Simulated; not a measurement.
# ZrP, a composed functional: a self-consistent calculation at fixed positions

Program: an electronic-structure code (development build), plane waves with its own PAW datasets. The cell is a known structure type with other elements put in, at an estimated volume. It was generated, and needn't be a real material.

## Input

Lengths are in Å, energies in eV and positions fractional. Keys for the starting density, mixing and convergence are left out.

```yaml
crystal:
  lattice:
    - [0.0, 2.651551, 2.651551]
    - [2.651551, 0.0, 2.651551]
    - [2.651551, 2.651551, 0.0]
  atoms:
    - { symbol: Zr, position: [0.0, 0.0, 0.0] }
    - { symbol: P, position: [0.5, 0.5, 0.5] }
kpoints:
  mp_grid: { grid: [6, 6, 6], shift: [0.0, 0.0, 0.0] }
magnetization:
  spin_polarized: false
scf:
  occupations: { method: fermi_dirac }
  lower_state_search: "off"
hamiltonian:
  pseudopotentials: { kind: paw }
  xc: { exchange: r2scan, correlation: pbesol }
basis:
  ecutwfc: 500
```

## Result

- Free energy: -4966.8584 eV per cell, -2483.4292 eV per atom (its zero depends on the PAW datasets)
- Energy extrapolated to zero smearing: -4966.8384 eV per cell
- Valence electrons: 17
- k-points at the start of the run: 16
- Spin: not polarised

Electrons near each atom are the smooth valence density's integral over a sphere (radii in Å: Zr 1.40, P 1.39). The spheres may overlap, only waves up to 11 Å⁻¹ are summed, and the values aren't ionic charges.

| Atom | Electrons |
|---|---|
| Zr 1 | 10.02 |
| P 2 | 4.95 |

Long-wave Fourier components of the smooth valence density, as its integral over the cell times exp(-iG·r), in electrons:

| h k l | d, Å | Re | Im |
|---|---|---|---|
| 0 0 1 | 3.062 | 4.06 | 0.00 |
| 0 1 0 | 3.062 | 4.06 | 0.00 |
| 1 0 0 | 3.062 | 4.06 | 0.00 |
| 1 1 1 | 3.062 | 4.06 | 0.00 |
| 0 1 1 | 2.652 | 6.36 | 0.00 |
| 1 0 1 | 2.652 | 6.36 | 0.00 |
| 1 1 0 | 2.652 | 6.36 | 0.00 |
| 0 1 -1 | 1.875 | 2.86 | 0.00 |
| 1 0 -1 | 1.875 | 2.86 | 0.00 |
| 1 1 2 | 1.875 | 2.86 | 0.00 |
| 1 2 1 | 1.875 | 2.86 | 0.00 |
| 1 -1 0 | 1.875 | 2.86 | 0.00 |
| 2 1 1 | 1.875 | 2.86 | 0.00 |
| 1 1 -1 | 1.599 | 2.00 | 0.00 |

This state isn't known to be the ground state.
